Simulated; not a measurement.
# Fe2O4Ag2, r2SCAN: a self-consistent calculation at fixed positions

Program: an electronic-structure code (development build), plane waves with its own PAW datasets. The cell matches entry 2105341 of the Crystallography Open Database, at 1.034 times its volume per atom.

## Input

Lengths are in Å, energies in eV and positions fractional. Keys for the starting density, mixing and convergence are left out.

```yaml
crystal:
  lattice:
    - [3.07332081, 0.0, 0.0]
    - [-1.53666041, 2.66157268, 0.0]
    - [0.0, 0.0, 12.53498239]
  atoms:
    - { symbol: Fe, position: [0.0, 0.0, 0.0] }
    - { symbol: Fe, position: [0.0, 0.0, 0.5] }
    - { symbol: O, position: [0.3333, 0.6667, 0.0833] }
    - { symbol: O, position: [0.6666, 0.3333, 0.5833] }
    - { symbol: O, position: [0.3333, 0.6667, 0.4167] }
    - { symbol: O, position: [0.6667, 0.3334, 0.9167] }
    - { symbol: Ag, position: [0.3333, 0.6667, 0.25] }
    - { symbol: Ag, position: [0.6666, 0.3333, 0.75] }
kpoints:
  mp_grid: { grid: [7, 7, 2], shift: [0.0, 0.0, 0.5] }
magnetization:
  spin_polarized: false
scf:
  occupations: { method: fermi_dirac, width: 0.0312 }
  lower_state_search: "off"
hamiltonian:
  pseudopotentials: { kind: paw }
  xc: r2scan
basis:
  ecutwfc: 500
```

## Result

- Free energy: -26449.0327 eV per cell, -3306.1291 eV per atom (its zero depends on the PAW datasets)
- Energy extrapolated to zero smearing: -26449.0052 eV per cell
- Valence electrons: 94
- k-points at the start of the run: 49
- Spin: not polarised

Electrons near each atom are the smooth valence density's integral over a sphere (radii in Å: Fe 1.40, O 0.95, Ag 1.40). The spheres may overlap, only waves up to 11 Å⁻¹ are summed, and the values aren't ionic charges.

| Atom | Electrons |
|---|---|
| Fe 1 | 15.79 |
| Fe 2 | 15.79 |
| O 3 | 5.63 |
| O 4 | 5.63 |
| O 5 | 5.63 |
| O 6 | 5.63 |
| Ag 7 | 18.09 |
| Ag 8 | 18.09 |

Long-wave Fourier components of the smooth valence density, as its integral over the cell times exp(-iG·r), in electrons:

| h k l | d, Å | Re | Im |
|---|---|---|---|
| 0 0 2 | 6.268 | 6.22 | 0.00 |
| 0 0 4 | 3.134 | 40.1 | 0.00 |
| 1 -1 0 | 2.662 | 1.46 | -0.01 |
| 1 0 0 | 2.662 | 1.47 | 0.00 |
| 0 1 0 | 2.662 | 1.47 | 0.00 |
| 1 -1 1 | 2.603 | 26.4 | 0.01 |
| 1 -1 -1 | 2.603 | -26.4 | -0.01 |
| 1 0 1 | 2.603 | -26.4 | -0.01 |
| 1 0 -1 | 2.603 | 26.4 | 0.01 |
| 0 1 1 | 2.603 | 26.4 | 0.00 |
| 0 1 -1 | 2.603 | -26.4 | 0.00 |
| 1 -1 2 | 2.450 | 26.8 | 0.00 |
| 1 -1 -2 | 2.450 | 26.8 | 0.00 |
| 1 0 2 | 2.450 | 26.8 | 0.00 |

This state isn't known to be the ground state.
